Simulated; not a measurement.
# Cu2Be4, PBE: a self-consistent calculation at fixed positions

Program: an electronic-structure code (development build), plane waves with its own PAW datasets. The cell is a known structure type with other elements put in, at an estimated volume. It was generated, and needn't be a real material.

## Input

Lengths are in Å, energies in eV and positions fractional. Keys for the starting density, mixing and convergence are left out.

```yaml
crystal:
  lattice:
    - [0.0, 0.0, 4.274006]
    - [2.658437, -2.658437, 2.137003]
    - [2.658437, 2.658437, -2.137003]
  atoms:
    - { symbol: Cu, position: [0.25, 0.0, 0.0] }
    - { symbol: Cu, position: [0.75, 0.0, 0.0] }
    - { symbol: Be, position: [0.6581, 0.5, 0.8162] }
    - { symbol: Be, position: [0.1581, 0.1838, 0.5] }
    - { symbol: Be, position: [0.3419, 0.5, 0.1838] }
    - { symbol: Be, position: [0.8419, 0.8162, 0.5] }
kpoints:
  mp_grid: { grid: [5, 5, 5], shift: [0.0, 0.0, 0.0] }
magnetization:
  spin_polarized: false
scf:
  occupations: { method: fermi_dirac }
  lower_state_search: "off"
hamiltonian:
  pseudopotentials: { kind: paw }
  xc: pbe
basis:
  ecutwfc: 420
```

## Result

- Free energy: -13619.3552 eV per cell, -2269.8925 eV per atom (its zero depends on the PAW datasets)
- Energy extrapolated to zero smearing: -13619.3272 eV per cell
- Valence electrons: 46
- k-points at the start of the run: 18
- Spin: not polarised

Electrons near each atom are the smooth valence density's integral over a sphere (radii in Å: Cu 1.40, Be 1.31). The spheres may overlap, only waves up to 11 Å⁻¹ are summed, and the values aren't ionic charges.

| Atom | Electrons |
|---|---|
| Cu 1 | 19.53 |
| Cu 2 | 19.53 |
| Be 3 | 1.98 |
| Be 4 | 1.98 |
| Be 5 | 1.98 |
| Be 6 | 1.98 |

Long-wave Fourier components of the smooth valence density, as the integral over the cell of the density times exp(-iG·r), in electrons:

| h k l | d, Å | Re | Im |
|---|---|---|---|
| 0 0 1 | 3.760 | 30.8 | 0.00 |
| 0 1 0 | 3.760 | 30.8 | 0.00 |
| 0 1 1 | 2.658 | 26.7 | 0.00 |
| 0 1 -1 | 2.658 | 26.7 | 0.00 |
| 2 1 -1 | 2.137 | -23.3 | 0.00 |
| 1 0 1 | 2.078 | -0.17 | 0.00 |
| 1 0 -2 | 2.078 | 0.17 | 0.00 |
| 1 1 1 | 2.078 | 0.17 | 0.00 |
| 1 1 -2 | 2.078 | -0.17 | 0.00 |
| 1 2 0 | 2.078 | -0.17 | 0.00 |
| 1 2 -1 | 2.078 | 0.17 | 0.00 |
| 1 -1 0 | 2.078 | 0.17 | 0.00 |
| 1 -1 -1 | 2.078 | -0.17 | 0.00 |
| 0 0 2 | 1.880 | 21.3 | 0.00 |

This state isn't known to be the ground state.
